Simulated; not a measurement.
# Ga2Si6, a composed functional: a self-consistent calculation at fixed positions

Program: an electronic-structure code (development build), plane waves with its own PAW datasets. The cell is a known structure type with other elements put in, then strained and with its atoms displaced. It was generated, and needn't be a real material.

## Input

Lengths are in Å, energies in eV and positions fractional. Keys for the starting density, mixing and convergence are left out.

```yaml
crystal:
  lattice:
    - [4.87695, 0.000869, -0.002194]
    - [0.000869, 4.872062, -0.001506]
    - [-0.002194, -0.001506, 4.866175]
  atoms:
    - { symbol: Ga, position: [0.982313, 0.011587, 0.011269] }
    - { symbol: Ga, position: [0.484087, 0.464427, 0.531269] }
    - { symbol: Si, position: [0.238955, 0.02452, 0.487604] }
    - { symbol: Si, position: [0.529617, 0.763432, 0.998414] }
    - { symbol: Si, position: [0.750738, 0.989404, 0.470537] }
    - { symbol: Si, position: [0.521471, 0.25528, 0.014167] }
    - { symbol: Si, position: [0.978816, 0.552366, 0.743772] }
    - { symbol: Si, position: [0.970366, 0.519416, 0.251426] }
kpoints:
  mp_grid: { grid: [2, 2, 2], shift: [0, 0, 0] }
magnetization:
  spin_polarized: false
scf:
  occupations: { method: fermi_dirac }
hamiltonian:
  pseudopotentials: { kind: paw }
  xc:
    exchange: pbe
    correlation: pbe
    exx: [{ coeff: 0.274, omega: 0.602 }, { coeff: 0.112 }]
basis:
  ecutwfc: 420
```

## Result

The hybrid ran on the mesh above. Its free energy and density were then corrected to a 4×4×4 mesh, by adding the change that a PBE run showed between the two meshes.

- Free energy: -11379.5137 eV per cell, -1422.4392 eV per atom (its zero depends on the PAW datasets)
- Valence electrons: 50
- k-points at the start of the run: 8
- Spin: not polarised

Electrons near each atom are the smooth valence density's integral over a sphere (radii in Å: Ga 1.40, Si 1.40). The spheres may overlap, only waves up to 11 Å⁻¹ are summed, and the values aren't ionic charges.

| Atom | Electrons |
|---|---|
| Ga 1 | 12.35 |
| Ga 2 | 12.28 |
| Si 3 | 3.43 |
| Si 4 | 3.46 |
| Si 5 | 3.52 |
| Si 6 | 3.48 |
| Si 7 | 3.46 |
| Si 8 | 3.45 |

Long-wave Fourier components of the smooth valence density, as its integral over the cell times exp(-iG·r), in electrons:

| h k l | d, Å | Re | Im |
|---|---|---|---|
| 1 0 0 | 4.877 | 0.17 | 1.71 |
| 0 1 0 | 4.872 | 0.49 | -2.39 |
| 0 0 1 | 4.866 | 0.09 | 0.54 |
| 1 1 0 | 3.447 | 15.7 | 3.72 |
| 1 0 -1 | 3.446 | 15.5 | 4.98 |
| 1 -1 0 | 3.446 | 17.0 | -0.49 |
| 0 1 -1 | 3.444 | 16.3 | 4.39 |
| 1 0 1 | 3.443 | 16.6 | 0.06 |
| 0 1 1 | 3.442 | 16.2 | -1.33 |
| 1 1 -1 | 2.814 | 1.25 | -3.39 |
| 1 -1 -1 | 2.813 | -0.62 | 1.56 |
| 1 -1 1 | 2.812 | 0.28 | 3.77 |
| 1 1 1 | 2.812 | 0.09 | -1.37 |
| 2 0 0 | 2.438 | 16.5 | 3.30 |

This state isn't known to be the ground state.
